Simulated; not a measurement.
# Ni2S2Tl, a composed functional: a self-consistent calculation at fixed positions

Program: an electronic-structure code (development build), plane waves with its own PAW datasets. The cell is a slab in vacuum. It was generated, and needn't be a real material.

## Input

Lengths are in Å, energies in eV and positions fractional. Keys for the starting density, mixing and convergence are left out.

```yaml
crystal:
  lattice:
    - [3.947262, 0.0, 0.0]
    - [-0.028389, 3.830072, 0.0]
    - [0.0, 0.0, 21.88393808]
  atoms:
    - { symbol: Ni, position: [0.021085, 0.550707, 0.55437431] }
    - { symbol: Ni, position: [0.545981, 0.03554, 0.54691724] }
    - { symbol: S, position: [0.567172, 0.564911, 0.47977138] }
    - { symbol: S, position: [0.018949, 0.084745, 0.61158728] }
    - { symbol: Tl, position: [0.069893, 0.093598, 0.38841272] }
kpoints:
  mp_grid: { grid: [5, 5, 1], shift: [0.5, 0.0, 0.0] }
magnetization:
  spin_polarized: false
scf:
  occupations: { method: fermi_dirac }
  lower_state_search: "off"
hamiltonian:
  pseudopotentials: { kind: paw }
  xc: { exchange: r2scan, correlation: pbesol }
efield:
  axis: 3
  dipole_correction: true
basis:
  ecutwfc: 500
```

## Result

- Free energy: -24989.6700 eV per cell, -4997.9340 eV per atom (its zero depends on the PAW datasets)
- Energy extrapolated to zero smearing: -24989.5534 eV per cell
- Valence electrons: 61
- k-points at the start of the run: 13
- Spin: not polarised

Electrons near each atom are the smooth valence density's integral over a sphere (radii in Å: Ni 1.38, S 1.32, Tl 1.40). The spheres may overlap, only waves up to 11 Å⁻¹ are summed, and the values aren't ionic charges.

| Atom | Electrons |
|---|---|
| Ni 1 | 17.56 |
| Ni 2 | 17.47 |
| S 3 | 5.29 |
| S 4 | 5.32 |
| Tl 5 | 11.10 |

Long-wave Fourier components of the smooth valence density, as its integral over the cell times exp(-iG·r), in electrons:

| h k l | d, Å | Re | Im |
|---|---|---|---|
| 0 0 1 | 21.884 | -54.1 | 6.05 |
| 0 0 2 | 10.942 | 36.7 | -12.9 |
| 0 0 3 | 7.295 | -16.0 | 20.3 |
| 0 0 4 | 5.471 | -0.60 | -26.8 |
| 0 0 5 | 4.377 | 9.87 | 30.3 |
| 1 0 0 | 3.947 | 8.63 | -0.27 |
| 1 0 1 | 3.885 | -8.11 | -2.10 |
| 1 0 -1 | 3.885 | -3.15 | 0.85 |
| 0 1 0 | 3.830 | 7.22 | -3.73 |
| 0 1 1 | 3.773 | -7.26 | -0.38 |
| 0 1 -1 | 3.773 | -2.69 | 4.97 |
| 1 0 2 | 3.713 | 2.15 | 4.61 |
| 1 0 -2 | 3.713 | -5.55 | 0.89 |
| 0 0 6 | 3.647 | -12.8 | -29.4 |

This state isn't known to be the ground state.
